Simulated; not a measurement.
# O3LaV, PBE: a self-consistent calculation at fixed positions

Program: an electronic-structure code (development build), plane waves with its own PAW datasets. The cell is strained, with displaced atoms. It was generated, and needn't be a real material.

## Input

Lengths are in Å, energies in eV and positions fractional. Keys for the starting density, mixing and convergence are left out.

```yaml
crystal:
  lattice:
    - [3.937278, 0.04488, -0.175727]
    - [0.04488, 3.936176, -0.040191]
    - [-0.175727, -0.040191, 4.019789]
  atoms:
    - { symbol: O, position: [0.549482, 0.425235, 0.947219] }
    - { symbol: O, position: [0.03196, 0.517615, 0.481772] }
    - { symbol: O, position: [0.471631, 0.966902, 0.511842] }
    - { symbol: La, position: [0.068865, 0.009842, 0.012345] }
    - { symbol: V, position: [0.478378, 0.545945, 0.516967] }
kpoints:
  mp_grid: { grid: [5, 5, 5], shift: [0.0, 0.0, 0.5] }
magnetization:
  spin_polarized: false
scf:
  occupations: { method: fermi_dirac }
  lower_state_search: "off"
hamiltonian:
  pseudopotentials: { kind: paw }
  xc: pbe
basis:
  ecutwfc: 420
```

## Result

- Free energy: -10869.6748 eV per cell, -2173.9350 eV per atom (its zero depends on the PAW datasets)
- Energy extrapolated to zero smearing: -10869.6027 eV per cell
- Valence electrons: 42
- k-points at the start of the run: 63
- Spin: not polarised

Electrons near each atom are the smooth valence density's integral over a sphere (radii in Å: O 0.95, La 1.40, V 1.40). The spheres may overlap, only waves up to 11 Å⁻¹ are summed, and the values aren't ionic charges.

| Atom | Electrons |
|---|---|
| O 1 | 5.71 |
| O 2 | 5.74 |
| O 3 | 5.84 |
| La 4 | 8.21 |
| V 5 | 14.18 |

Long-wave Fourier components of the smooth valence density, as the integral over the cell of the density times exp(-iG·r), in electrons:

| h k l | d, Å | Re | Im |
|---|---|---|---|
| 0 0 1 | 4.007 | -9.20 | 2.05 |
| 0 1 0 | 3.935 | -8.19 | 1.71 |
| 1 0 0 | 3.925 | -9.24 | -4.16 |
| 1 0 -1 | 2.936 | 8.12 | 5.80 |
| 0 1 -1 | 2.834 | 7.28 | -4.20 |
| 1 1 0 | 2.809 | 7.16 | -2.55 |
| 0 1 1 | 2.782 | 7.78 | -7.20 |
| 1 -1 0 | 2.749 | 4.84 | -0.53 |
| 1 0 1 | 2.689 | 6.33 | -0.68 |
| 1 1 -1 | 2.388 | 5.88 | -1.25 |
| 1 -1 -1 | 2.320 | 5.30 | -8.00 |
| 1 1 1 | 2.222 | 5.30 | 2.59 |
| 1 -1 1 | 2.218 | 5.77 | -4.74 |
| 0 0 2 | 2.004 | 15.4 | 0.69 |

This state isn't known to be the ground state.
